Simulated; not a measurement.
# Cu4Sn2S6, a composed functional: a self-consistent calculation at fixed positions

Program: an electronic-structure code (development build), plane waves with its own PAW datasets. The cell is strained, with displaced atoms. It was generated, and needn't be a real material.

## Input

Lengths are in Å, energies in eV and positions fractional. Keys for the starting density, mixing and convergence are left out.

```yaml
crystal:
  lattice:
    - [3.286119, 5.700416, 0.000909]
    - [3.309849, -5.714121, 0.009784]
    - [2.193926, 0.000253, -6.200007]
  atoms:
    - { symbol: Cu, position: [0.093429, 0.934353, 0.970679] }
    - { symbol: Cu, position: [0.949042, 0.116745, 0.458882] }
    - { symbol: Cu, position: [0.744116, 0.236219, 0.968699] }
    - { symbol: Cu, position: [0.278041, 0.764642, 0.451695] }
    - { symbol: Sn, position: [0.41445, 0.600277, 0.938242] }
    - { symbol: Sn, position: [0.597964, 0.44723, 0.451473] }
    - { symbol: S, position: [0.83455, 0.991391, 0.841651] }
    - { symbol: S, position: [0.032233, 0.828525, 0.331202] }
    - { symbol: S, position: [0.66011, 0.139015, 0.322328] }
    - { symbol: S, position: [0.105214, 0.66683, 0.849157] }
    - { symbol: S, position: [0.482913, 0.311937, 0.839122] }
    - { symbol: S, position: [0.298464, 0.450641, 0.368306] }
kpoints:
  mp_grid: { grid: [4, 4, 3], shift: [0.0, 0.0, 0.0] }
magnetization:
  spin_polarized: false
scf:
  occupations: { method: methfessel_paxton, width: 0.0265 }
  lower_state_search: "off"
hamiltonian:
  pseudopotentials: { kind: paw }
  xc: { exchange: { rpbe: 0.68, slater: 0.32 }, correlation: pbe }
basis:
  ecutwfc: 420
```

## Result

- Free energy: -43650.0342 eV per cell, -3637.5029 eV per atom (its zero depends on the PAW datasets)
- Energy extrapolated to zero smearing: -43650.0342 eV per cell
- Valence electrons: 140
- k-points at the start of the run: 26
- Spin: not polarised

Electrons near each atom are the smooth valence density's integral over a sphere (radii in Å: Cu 1.40, Sn 1.40, S 1.32). The spheres may overlap, only waves up to 11 Å⁻¹ are summed, and the values aren't ionic charges.

| Atom | Electrons |
|---|---|
| Cu 1 | 19.09 |
| Cu 2 | 18.81 |
| Cu 3 | 18.86 |
| Cu 4 | 18.84 |
| Sn 5 | 12.33 |
| Sn 6 | 12.54 |
| S 7 | 5.47 |
| S 8 | 5.49 |
| S 9 | 5.45 |
| S 10 | 5.48 |
| S 11 | 5.53 |
| S 12 | 5.71 |

Long-wave Fourier components of the smooth valence density, as its integral over the cell times exp(-iG·r), in electrons:

| h k l | d, Å | Re | Im |
|---|---|---|---|
| 0 0 1 | 6.204 | 0.66 | -2.26 |
| 1 -1 0 | 5.707 | -5.70 | 2.00 |
| 0 1 0 | 5.473 | 13.3 | -2.49 |
| 1 0 0 | 5.453 | 10.3 | -3.86 |
| 0 1 1 | 4.868 | 5.70 | -6.55 |
| 1 0 1 | 4.858 | -1.19 | 7.57 |
| 1 -1 1 | 4.203 | -0.63 | -10.5 |
| 1 -1 -1 | 4.197 | -3.17 | -15.0 |
| 0 1 -1 | 3.615 | 4.33 | -4.03 |
| 1 0 -1 | 3.607 | 3.13 | 9.93 |
| 1 -2 0 | 3.252 | -6.19 | 1.61 |
| 1 1 1 | 3.246 | -1.12 | 9.00 |
| 2 -1 0 | 3.240 | 4.90 | -2.80 |
| 0 1 2 | 3.116 | 9.92 | -0.46 |

This state isn't known to be the ground state.
